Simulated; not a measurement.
# RbClC2O6, r2SCAN: a self-consistent calculation at fixed positions

Program: an electronic-structure code (development build), plane waves with its own PAW datasets. The cell is a known structure type with other elements put in, at an estimated volume. It was generated, and needn't be a real material.

## Input

Lengths are in Å, energies in eV and positions fractional. Keys for the starting density, mixing and convergence are left out.

```yaml
crystal:
  lattice:
    - [5.326635, 0.0, 0.0]
    - [-2.663318, 4.613002, 0.0]
    - [0.0, -3.075331, 5.92909]
  atoms:
    - { symbol: Rb, position: [0.0, 0.0, 0.0] }
    - { symbol: Cl, position: [0.5, 0.0, 0.5] }
    - { symbol: C, position: [0.2391, 0.4782, 0.7173] }
    - { symbol: C, position: [0.7609, 0.5218, 0.2827] }
    - { symbol: O, position: [0.3883, 0.3377, 0.726] }
    - { symbol: O, position: [0.3883, 0.7766, 0.726] }
    - { symbol: O, position: [0.9494, 0.3377, 0.726] }
    - { symbol: O, position: [0.6117, 0.6623, 0.274] }
    - { symbol: O, position: [0.0506, 0.6623, 0.274] }
    - { symbol: O, position: [0.6117, 0.2234, 0.274] }
kpoints:
  mp_grid: { grid: [4, 5, 3], shift: [0.5, 0.5, 0.5] }
magnetization:
  spin_polarized: false
scf:
  occupations: { method: fermi_dirac }
  lower_state_search: "off"
hamiltonian:
  pseudopotentials: { kind: paw }
  xc: r2scan
basis:
  ecutwfc: 500
```

## Result

- Free energy: -8266.4289 eV per cell, -826.6429 eV per atom (its zero depends on the PAW datasets)
- Energy extrapolated to zero smearing: -8266.3954 eV per cell
- Valence electrons: 60
- k-points at the start of the run: 30
- Spin: not polarised

Electrons near each atom are the smooth valence density's integral over a sphere (radii in Å: Rb 1.40, Cl 1.28, C 1.06, O 0.95). The spheres may overlap, only waves up to 11 Å⁻¹ are summed, and the values aren't ionic charges.

| Atom | Electrons |
|---|---|
| Rb 1 | 7.45 |
| Cl 2 | 5.83 |
| C 3 | 5.22 |
| C 4 | 5.22 |
| O 5 | 5.77 |
| O 6 | 5.76 |
| O 7 | 5.77 |
| O 8 | 5.77 |
| O 9 | 5.77 |
| O 10 | 5.76 |

Long-wave Fourier components of the smooth valence density, as its integral over the cell times exp(-iG·r), in electrons:

| h k l | d, Å | Re | Im |
|---|---|---|---|
| 0 0 1 | 5.929 | -4.81 | 0.00 |
| 0 1 -1 | 4.465 | -4.46 | 0.00 |
| 1 0 0 | 4.465 | -4.45 | 0.00 |
| 1 -1 0 | 4.465 | -4.45 | 0.00 |
| 0 1 0 | 4.095 | -3.98 | 0.00 |
| 1 0 -1 | 4.095 | -3.98 | 0.00 |
| 1 -1 1 | 4.095 | -3.98 | 0.00 |
| 1 -1 -1 | 3.201 | 21.8 | 0.00 |
| 1 0 1 | 3.201 | 21.8 | 0.00 |
| 0 1 -2 | 3.201 | 21.8 | 0.00 |
| 0 0 2 | 2.965 | -21.7 | 0.00 |
| 0 1 1 | 2.817 | 9.26 | 0.00 |
| 1 0 -2 | 2.817 | 9.25 | 0.00 |
| 1 -1 2 | 2.817 | 9.25 | 0.00 |

This state isn't known to be the ground state.
